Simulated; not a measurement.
# Te4S2Be2, BLYP: a self-consistent calculation at fixed positions

Program: an electronic-structure code (development build), plane waves with its own PAW datasets. The cell is a known structure type with other elements put in, at an estimated volume, with no exact symmetry. It was generated, and needn't be a real material.

## Input

Lengths are in Å, energies in eV and positions fractional. Keys for the starting density, mixing and convergence are left out.

```yaml
crystal:
  lattice:
    - [4.04542091, 0.11332347, -0.08271932]
    - [1.68764637, -11.79443185, -0.12079564]
    - [0.08294872, -0.02694083, -4.10473135]
  atoms:
    - { symbol: Te, position: [0.961807, 0.145563, 0.777469] }
    - { symbol: Te, position: [0.090804, 0.829756, 0.254881] }
    - { symbol: Te, position: [0.588968, 0.856704, 0.815279] }
    - { symbol: Te, position: [0.405592, 0.142327, 0.233188] }
    - { symbol: S, position: [0.27777, 0.414073, 0.760499] }
    - { symbol: S, position: [0.694364, 0.605977, 0.22514] }
    - { symbol: Be, position: [0.232766, 0.627314, 0.733648] }
    - { symbol: Be, position: [0.804351, 0.346594, 0.176675] }
kpoints:
  mp_grid: { grid: [5, 2, 5], shift: [0.5, 0.5, 0.0] }
magnetization:
  spin_polarized: false
scf:
  occupations: { method: fermi_dirac }
  lower_state_search: "off"
hamiltonian:
  pseudopotentials: { kind: paw }
  xc: blyp
basis:
  ecutwfc: 420
```

## Result

- Free energy: -29981.5128 eV per cell, -3747.6891 eV per atom (its zero depends on the PAW datasets)
- Energy extrapolated to zero smearing: -29981.4220 eV per cell
- Valence electrons: 80
- k-points at the start of the run: 25
- Spin: not polarised

Electrons near each atom are the smooth valence density's integral over a sphere (radii in Å: Te 1.40, S 1.32, Be 1.31). The spheres may overlap, only waves up to 11 Å⁻¹ are summed, and the values aren't ionic charges.

| Atom | Electrons |
|---|---|
| Te 1 | 14.21 |
| Te 2 | 14.16 |
| Te 3 | 14.18 |
| Te 4 | 14.21 |
| S 5 | 5.06 |
| S 6 | 5.06 |
| Be 7 | 1.04 |
| Be 8 | 1.00 |

Long-wave Fourier components of the smooth valence density, as its integral over the cell times exp(-iG·r), in electrons:

| h k l | d, Å | Re | Im |
|---|---|---|---|
| 0 1 0 | 11.836 | 24.1 | 1.75 |
| 0 2 0 | 5.918 | -13.7 | -2.22 |
| 0 0 1 | 4.102 | 8.74 | -0.91 |
| 1 0 0 | 4.019 | -0.17 | -4.04 |
| 0 3 0 | 3.945 | -39.2 | -5.33 |
| 1 1 0 | 3.944 | -4.36 | -2.18 |
| 0 1 1 | 3.894 | 8.75 | 0.97 |
| 0 1 -1 | 3.858 | -1.26 | 0.28 |
| 1 -1 0 | 3.680 | 5.70 | 0.19 |
| 1 2 0 | 3.515 | -3.18 | -0.44 |
| 0 2 1 | 3.395 | -7.03 | 4.93 |
| 0 2 -1 | 3.348 | 4.27 | -2.94 |
| 1 -2 0 | 3.162 | -4.37 | 3.15 |
| 1 3 0 | 2.990 | -10.8 | -0.23 |

This state isn't known to be the ground state.
